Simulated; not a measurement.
# Am2O4, r2SCAN +U: a self-consistent calculation at fixed positions

Program: an electronic-structure code (development build), plane waves with its own PAW datasets. The cell is a known structure type with other elements put in, at an estimated volume. It was generated, and needn't be a real material.

## Input

Lengths are in Å, energies in eV and positions fractional. Keys for the starting density, mixing and convergence are left out.

```yaml
crystal:
  lattice:
    - [2.73154499, 2.73154499, 0.0]
    - [-2.73154499, 2.73154499, 0.0]
    - [0.0, 0.0, 5.46308999]
  atoms:
    - { symbol: Am, position: [0.0, 0.0, 0.0], spin: 5.0 }
    - { symbol: Am, position: [0.5, 0.5, 0.5], spin: 5.0 }
    - { symbol: O, position: [0.5, 0.0, 0.25] }
    - { symbol: O, position: [0.0, 0.5, 0.75] }
    - { symbol: O, position: [0.5, 0.0, 0.75] }
    - { symbol: O, position: [0.0, 0.5, 0.25] }
kpoints:
  mp_grid: { grid: [5, 5, 4], shift: [0.5, 0.5, 0.5] }
magnetization:
  spin_polarized: true
scf:
  occupations: { method: fermi_dirac }
hamiltonian:
  pseudopotentials: { kind: paw }
  xc: r2scan
  hubbard:
    projectors: all-electron-ortho-atomic
    sites: [{ species: Am, l: f, u_eff: 4.09 }]
basis:
  ecutwfc: 500
```

## Result

- Free energy: -33521.5176 eV per cell, -5586.9196 eV per atom (its zero depends on the PAW datasets)
- Energy extrapolated to zero smearing: -33521.5160 eV per cell
- Valence electrons: 58
- k-points at the start of the run: 50 (the crystal's symmetry wasn't imposed)
- Spin: collinear
- Total spin moment of the cell: about 10.0 μB

Electrons near each atom are the smooth valence density's integral over a sphere (radii in Å: Am 1.40, O 0.95). The spheres may overlap, only waves up to 11 Å⁻¹ are summed, and the values aren't ionic charges. The spin moments are the program's own, from other spheres that don't overlap.

| Atom | Electrons | Spin moment, μB |
|---|---|---|
| Am 1 | 14.17 | 4.84 |
| Am 2 | 14.17 | 4.84 |
| O 3 | 5.74 | -0.13 |
| O 4 | 5.74 | -0.13 |
| O 5 | 5.74 | -0.13 |
| O 6 | 5.74 | -0.13 |

Long-wave Fourier components of the smooth valence density, as the integral over the cell of the density times exp(-iG·r), in electrons:

| h k l | d, Å | Re | Im |
|---|---|---|---|
| 1 0 1 | 3.154 | 17.9 | 0.00 |
| 1 0 -1 | 3.154 | 17.9 | 0.00 |
| 0 1 1 | 3.154 | 17.9 | 0.00 |
| 0 1 -1 | 3.154 | 17.9 | 0.00 |
| 0 0 2 | 2.732 | -2.04 | 0.00 |
| 1 -1 0 | 2.732 | -2.04 | 0.00 |
| 1 1 0 | 2.732 | -2.04 | 0.00 |
| 1 -1 2 | 1.931 | 19.9 | 0.00 |
| 1 -1 -2 | 1.931 | 19.9 | 0.00 |
| 1 1 2 | 1.931 | 19.9 | 0.00 |
| 1 1 -2 | 1.931 | 19.9 | 0.00 |
| 2 0 0 | 1.931 | 19.9 | 0.00 |
| 0 2 0 | 1.931 | 19.9 | 0.00 |
| 2 0 1 | 1.821 | 0.06 | 0.00 |

This state isn't known to be the ground state. An open f shell has many self-consistent states, and a run often ends in a higher one.
